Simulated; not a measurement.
# Fe2Ti2O6, PBE +U: a self-consistent calculation at fixed positions

Program: an electronic-structure code (development build), plane waves with its own PAW datasets. The cell matches entry 9010912 of the Crystallography Open Database, at 0.974 times its volume per atom.

## Input

Lengths are in Å, energies in eV and positions fractional. Keys for the starting density, mixing and convergence are left out.

```yaml
crystal:
  lattice:
    - [2.52135241, 1.45570552, 4.65509415]
    - [-2.52135241, 1.45570552, 4.65509415]
    - [0.0, -2.91141105, 4.65509415]
  atoms:
    - { symbol: Fe, position: [0.35543, 0.35543, 0.35543] }
    - { symbol: Fe, position: [0.64457, 0.64457, 0.64457] }
    - { symbol: Ti, position: [0.14643, 0.14643, 0.14643] }
    - { symbol: Ti, position: [0.85357, 0.85357, 0.85357] }
    - { symbol: O, position: [0.56215, 0.95132, 0.22147] }
    - { symbol: O, position: [0.22147, 0.56215, 0.95132] }
    - { symbol: O, position: [0.95132, 0.22147, 0.56215] }
    - { symbol: O, position: [0.43785, 0.04868, 0.77853] }
    - { symbol: O, position: [0.77853, 0.43785, 0.04868] }
    - { symbol: O, position: [0.04868, 0.77853, 0.43785] }
kpoints:
  mp_grid: { grid: [4, 4, 4], shift: [0.5, 0.5, 0.5] }
magnetization:
  spin_polarized: true
scf:
  occupations: { method: fermi_dirac }
hamiltonian:
  pseudopotentials: { kind: paw }
  xc: pbe
  hubbard:
    projectors: all-electron-ortho-atomic
    sites:
      - { species: Fe, l: d, u_eff: 1.73 }
      - { species: Ti, l: d, u_eff: 4.79 }
basis:
  ecutwfc: 420
```

## Result

- Free energy: -17362.4751 eV per cell, -1736.2475 eV per atom (its zero depends on the PAW datasets)
- Energy extrapolated to zero smearing: -17362.4733 eV per cell
- Valence electrons: 92
- k-points at the start of the run: 32 (the crystal's symmetry wasn't imposed)
- Spin: collinear
- Total spin moment of the cell: about 8.0 μB

Electrons near each atom are the smooth valence density's integral over a sphere (radii in Å: Fe 1.40, Ti 1.40, O 0.95). The spheres may overlap, only waves up to 11 Å⁻¹ are summed, and the values aren't ionic charges. The spin moments are the program's own, from other spheres that don't overlap.

| Atom | Electrons | Spin moment, μB |
|---|---|---|
| Fe 1 | 15.52 | 3.34 |
| Fe 2 | 15.52 | 3.34 |
| Ti 3 | 12.13 | 0.08 |
| Ti 4 | 12.13 | 0.07 |
| O 5 | 5.81 | 0.07 |
| O 6 | 5.80 | 0.05 |
| O 7 | 5.80 | 0.06 |
| O 8 | 5.80 | 0.06 |
| O 9 | 5.81 | 0.07 |
| O 10 | 5.80 | 0.06 |

Long-wave Fourier components of the smooth valence density, as its integral over the cell times exp(-iG·r), in electrons:

| h k l | d, Å | Re | Im |
|---|---|---|---|
| 1 1 1 | 4.655 | 4.53 | 0.00 |
| 0 0 1 | 4.168 | -3.29 | 0.04 |
| 0 1 0 | 4.168 | -3.27 | -0.03 |
| 1 0 0 | 4.168 | -3.25 | -0.01 |
| 1 1 0 | 3.703 | -13.7 | 0.06 |
| 0 1 1 | 3.703 | -13.7 | -0.01 |
| 1 0 1 | 3.703 | -13.7 | -0.04 |
| 1 1 2 | 2.727 | -27.9 | 0.07 |
| 1 2 1 | 2.727 | -27.9 | -0.07 |
| 2 1 1 | 2.727 | -27.8 | -0.03 |
| 0 1 -1 | 2.521 | 21.3 | 0.01 |
| 1 0 -1 | 2.521 | 21.2 | 0.01 |
| 1 -1 0 | 2.521 | 21.2 | 0.00 |
| 2 2 1 | 2.353 | 0.90 | 0.17 |

This state isn't known to be the ground state.
